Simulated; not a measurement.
# AgBiSe2, PBE: a self-consistent calculation at fixed positions

Program: an electronic-structure code (development build), plane waves with its own PAW datasets. The cell matches entry 9011022 of the Crystallography Open Database, at 0.976 times its volume per atom.

## Input

Lengths are in Å, energies in eV and positions fractional. Keys for the starting density, mixing and convergence are left out.

```yaml
crystal:
  lattice:
    - [1.225111, -3.945483, 0.0]
    - [0.0, 2.162938, -3.519865]
    - [5.740716, 3.945483, 0.0]
  atoms:
    - { symbol: Ag, position: [0.0, 0.0, 0.0] }
    - { symbol: Bi, position: [0.5, 0.5, 0.5] }
    - { symbol: Se, position: [0.26, 0.74, 0.78] }
    - { symbol: Se, position: [0.74, 0.26, 0.22] }
kpoints:
  mp_grid: { grid: [5, 5, 3], shift: [0.5, 0.5, 0.0] }
magnetization:
  spin_polarized: false
scf:
  occupations: { method: gaussian, width: 0.0516 }
  lower_state_search: "off"
hamiltonian:
  pseudopotentials: { kind: paw }
  xc: pbe
basis:
  ecutwfc: 420
```

## Result

- Free energy: -30926.2451 eV per cell, -7731.5613 eV per atom (its zero depends on the PAW datasets)
- Energy extrapolated to zero smearing: -30926.2451 eV per cell
- Valence electrons: 66
- k-points at the start of the run: 24
- Spin: not polarised

Electrons near each atom are the smooth valence density's integral over a sphere (radii in Å: Ag 1.40, Bi 1.40, Se 1.40). The spheres may overlap, only waves up to 11 Å⁻¹ are summed, and the values aren't ionic charges.

| Atom | Electrons |
|---|---|
| Ag 1 | 18.00 |
| Bi 2 | 12.64 |
| Se 3 | 14.98 |
| Se 4 | 14.98 |

Long-wave Fourier components of the smooth valence density, as its integral over the cell times exp(-iG·r), in electrons:

| h k l | d, Å | Re | Im |
|---|---|---|---|
| 0 0 1 | 6.545 | 10.0 | 0.00 |
| 1 -1 -1 | 3.520 | 3.39 | 0.00 |
| 0 1 0 | 3.520 | 3.39 | 0.00 |
| 1 0 0 | 3.520 | 3.39 | 0.00 |
| 0 1 1 | 3.361 | -0.76 | 0.00 |
| 1 -1 0 | 3.361 | -0.76 | 0.00 |
| 1 0 -1 | 3.361 | -0.76 | 0.00 |
| 0 0 2 | 3.272 | 0.54 | 0.00 |
| 0 1 -1 | 2.891 | 40.4 | 0.00 |
| 1 0 1 | 2.891 | 40.4 | 0.00 |
| 1 -1 -2 | 2.891 | 40.4 | 0.00 |
| 0 1 2 | 2.645 | -1.44 | 0.00 |
| 1 -1 1 | 2.645 | -1.45 | 0.00 |
| 1 0 -2 | 2.645 | -1.44 | 0.00 |

This state isn't known to be the ground state.
